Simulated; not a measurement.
# In4Au2Ca2, PBEsol: a self-consistent calculation at fixed positions

Program: an electronic-structure code (development build), plane waves with its own PAW datasets. The cell is strained, with displaced atoms. It was generated, and needn't be a real material.

## Input

Lengths are in Å, energies in eV and positions fractional. Keys for the starting density, mixing and convergence are left out.

```yaml
crystal:
  lattice:
    - [4.482948, 0.068312, 0.049035]
    - [2.161029, -5.197795, 0.032831]
    - [-0.08163, 0.011752, -8.126699]
  atoms:
    - { symbol: In, position: [0.296531, 0.278361, 0.930121] }
    - { symbol: In, position: [0.585732, 0.72509, 0.421485] }
    - { symbol: In, position: [0.609009, 0.672239, 0.073708] }
    - { symbol: In, position: [0.314482, 0.287665, 0.568861] }
    - { symbol: Au, position: [0.780107, 0.405916, 0.777689] }
    - { symbol: Au, position: [0.231195, 0.580849, 0.256904] }
    - { symbol: Ca, position: [0.0821, 0.837724, 0.756908] }
    - { symbol: Ca, position: [0.850765, 0.172639, 0.281598] }
kpoints:
  mp_grid: { grid: [4, 4, 3], shift: [0.0, 0.0, 0.5] }
magnetization:
  spin_polarized: false
scf:
  occupations: { method: gaussian, width: 0.0351 }
  lower_state_search: "off"
hamiltonian:
  pseudopotentials: { kind: paw }
  xc: pbesol
basis:
  ecutwfc: 420
```

## Result

- Free energy: -51705.5812 eV per cell, -6463.1977 eV per atom (its zero depends on the PAW datasets)
- Energy extrapolated to zero smearing: -51705.5799 eV per cell
- Valence electrons: 110
- k-points at the start of the run: 26
- Spin: not polarised

Electrons near each atom are the smooth valence density's integral over a sphere (radii in Å: In 1.40, Au 1.40, Ca 1.40). The spheres may overlap, only waves up to 11 Å⁻¹ are summed, and the values aren't ionic charges.

| Atom | Electrons |
|---|---|
| In 1 | 11.62 |
| In 2 | 11.66 |
| In 3 | 11.65 |
| In 4 | 11.51 |
| Au 5 | 18.01 |
| Au 6 | 18.10 |
| Ca 7 | 8.43 |
| Ca 8 | 8.47 |

Long-wave Fourier components of the smooth valence density, as its integral over the cell times exp(-iG·r), in electrons:

| h k l | d, Å | Re | Im |
|---|---|---|---|
| 0 0 1 | 8.125 | 1.04 | -0.98 |
| 0 1 0 | 5.230 | -30.5 | -2.32 |
| 0 1 -1 | 4.405 | -24.0 | -3.47 |
| 0 1 1 | 4.391 | 15.3 | 1.29 |
| 1 0 0 | 4.165 | -7.40 | -4.91 |
| 1 1 0 | 4.074 | 2.76 | -5.69 |
| 0 0 2 | 4.063 | -18.3 | 9.89 |
| 1 0 -1 | 3.734 | 8.16 | -4.53 |
| 1 0 1 | 3.679 | -5.56 | 9.38 |
| 1 1 -1 | 3.672 | -8.95 | 0.42 |
| 1 1 1 | 3.612 | 9.54 | -8.57 |
| 0 1 -2 | 3.214 | 7.23 | -0.36 |
| 0 1 2 | 3.203 | 12.4 | -1.97 |
| 1 0 -2 | 2.935 | -17.8 | -7.04 |

This state isn't known to be the ground state.
